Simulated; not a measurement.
# Pt2AuS2, PBE0 with spin-orbit coupling: a self-consistent calculation at fixed positions

Program: an electronic-structure code (development build), plane waves with its own PAW datasets. The cell is a known structure type with other elements put in, at an estimated volume. It was generated, and needn't be a real material.

## Input

Lengths are in Å, energies in eV and positions fractional. Keys for the starting density, mixing and convergence are left out.

```yaml
crystal:
  lattice:
    - [1.942712, 3.364875, 0.0]
    - [-1.942712, 3.364875, 0.0]
    - [0.0, 0.0, 6.432644]
  atoms:
    - { symbol: Pt, position: [0.3333, 0.3334, 0.37649] }
    - { symbol: Pt, position: [0.6667, 0.6666, 0.62351] }
    - { symbol: Au, position: [0.0, 0.0, 0.0] }
    - { symbol: S, position: [0.3333, 0.3334, 0.7463] }
    - { symbol: S, position: [0.6667, 0.6666, 0.2537] }
kpoints:
  mp_grid: { grid: [3, 3, 2], shift: [0, 0, 0] }
magnetization:
  noncollinear: true
  spin_orbit: true
scf:
  occupations: { method: fermi_dirac }
hamiltonian:
  pseudopotentials: { kind: paw_fr }
  xc: pbe0
basis:
  ecutwfc: 420
```

## Result

The hybrid ran on the mesh above. Its free energy and density were then corrected to a 5×5×3 mesh, by adding the change that a PBE run showed between the two meshes.

- Free energy: -40034.0616 eV per cell, -8006.8123 eV per atom (its zero depends on the PAW datasets)
- Valence electrons: 67
- k-points at the start of the run: 8
- Spin: spinor wavefunctions, with every site's spin moment under 0.01 μB

Electrons near each atom are the smooth valence density's integral over a sphere (radii in Å: Pt 1.40, Au 1.40, S 1.32). The spheres may overlap, only waves up to 11 Å⁻¹ are summed, and the values aren't ionic charges.

| Atom | Electrons |
|---|---|
| Pt 1 | 17.26 |
| Pt 2 | 17.26 |
| Au 3 | 17.74 |
| S 4 | 5.63 |
| S 5 | 5.63 |

Long-wave Fourier components of the smooth valence density, as its integral over the cell times exp(-iG·r), in electrons:

| h k l | d, Å | Re | Im |
|---|---|---|---|
| 0 0 1 | 6.433 | -6.04 | 0.00 |
| 0 1 0 | 3.365 | -2.08 | 0.00 |
| 1 0 0 | 3.365 | -2.06 | 0.00 |
| 1 1 0 | 3.365 | -2.06 | 0.00 |
| 0 0 2 | 3.216 | 7.26 | 0.00 |
| 0 1 1 | 2.982 | 10.7 | 0.00 |
| 0 1 -1 | 2.982 | 28.1 | 0.00 |
| 1 0 1 | 2.982 | 10.6 | 0.00 |
| 1 0 -1 | 2.982 | 28.1 | 0.00 |
| 1 1 1 | 2.982 | 28.1 | 0.00 |
| 1 1 -1 | 2.982 | 10.6 | 0.00 |
| 0 1 2 | 2.325 | 24.1 | 0.00 |
| 0 1 -2 | 2.325 | -3.80 | 0.00 |
| 1 0 2 | 2.325 | 24.1 | 0.00 |

A later search on this cell and these settings reached a state 12 meV per atom lower, so the state above isn't the ground state.
